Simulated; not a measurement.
# CoO2HAgS2Cr, r2SCAN: a self-consistent calculation at fixed positions

Program: an electronic-structure code (development build), plane waves with its own PAW datasets. The cell is a stack of two films. It was generated, and needn't be a real material.

## Input

Lengths are in Å, energies in eV and positions fractional. Keys for the starting density, mixing and convergence are left out.

```yaml
crystal:
  lattice:
    - [3.082881, 0.001334, 0.000138]
    - [1.543028, 3.674129, -0.00289]
    - [0.000396, -0.007144, 8.864226]
  atoms:
    - { symbol: Co, position: [0.260453, 0.329006, 0.222057], spin: 3.0 }
    - { symbol: O, position: [0.139136, 0.596164, 0.061202], spin: 0.0 }
    - { symbol: O, position: [0.87889, 0.156524, 0.112331], spin: 0.0 }
    - { symbol: H, position: [0.990663, 0.892746, 0.087841], spin: 0.0 }
    - { symbol: Ag, position: [0.823256, 0.793729, 0.836953], spin: 0.0 }
    - { symbol: S, position: [0.177988, 0.099682, 0.454344], spin: 0.0 }
    - { symbol: S, position: [0.167921, 0.126748, 0.688758], spin: 0.0 }
    - { symbol: Cr, position: [0.840959, 0.764498, 0.553943], spin: 3.0 }
kpoints:
  mp_grid: { grid: [6, 5, 2], shift: [0.5, 0.5, 0.5] }
magnetization:
  spin_polarized: true
scf:
  occupations: { method: fermi_dirac, width: 0.079 }
hamiltonian:
  pseudopotentials: { kind: paw }
  xc: r2scan
basis:
  ecutwfc: 500
```

## Result

- Free energy: -19076.5114 eV per cell, -2384.5639 eV per atom (its zero depends on the PAW datasets)
- Energy extrapolated to zero smearing: -19076.4755 eV per cell
- Valence electrons: 75
- k-points at the start of the run: 30
- Spin: collinear
- Total spin moment of the cell: about -0.4 μB

Electrons near each atom are the smooth valence density's integral over a sphere (radii in Å: Co 1.39, O 0.95, H 0.66, Ag 1.40, S 1.32, Cr 1.40). The spheres may overlap, only waves up to 11 Å⁻¹ are summed, and the values aren't ionic charges. The spin moments are the program's own, from other spheres that don't overlap.

| Atom | Electrons | Spin moment, μB |
|---|---|---|
| Co 1 | 17.29 | 1.73 |
| O 2 | 5.80 | 0.15 |
| O 3 | 5.86 | 0.08 |
| H 4 | 1.30 | 0.00 |
| Ag 5 | 18.24 | -0.01 |
| S 6 | 5.94 | 0.07 |
| S 7 | 5.87 | 0.07 |
| Cr 8 | 13.96 | -2.48 |

Long-wave Fourier components of the smooth valence density, as its integral over the cell times exp(-iG·r), in electrons:

| h k l | d, Å | Re | Im |
|---|---|---|---|
| 0 0 1 | 8.864 | 3.15 | 0.77 |
| 0 0 2 | 4.432 | -6.32 | -8.60 |
| 0 1 0 | 3.674 | 2.82 | 6.90 |
| 0 1 -1 | 3.396 | 21.2 | -12.8 |
| 0 1 1 | 3.392 | -30.5 | 8.08 |
| 0 0 3 | 2.955 | -23.4 | 7.95 |
| 1 1 0 | 2.844 | -23.3 | 19.3 |
| 1 0 0 | 2.842 | 18.1 | 1.99 |
| 0 1 -2 | 2.830 | 13.1 | 9.00 |
| 0 1 2 | 2.826 | -7.30 | 16.9 |
| 1 1 -1 | 2.708 | 3.89 | 9.18 |
| 1 1 1 | 2.707 | 4.08 | 3.18 |
| 1 0 1 | 2.707 | -19.2 | 2.43 |
| 1 0 -1 | 2.706 | 23.1 | -6.03 |

This state isn't known to be the ground state.
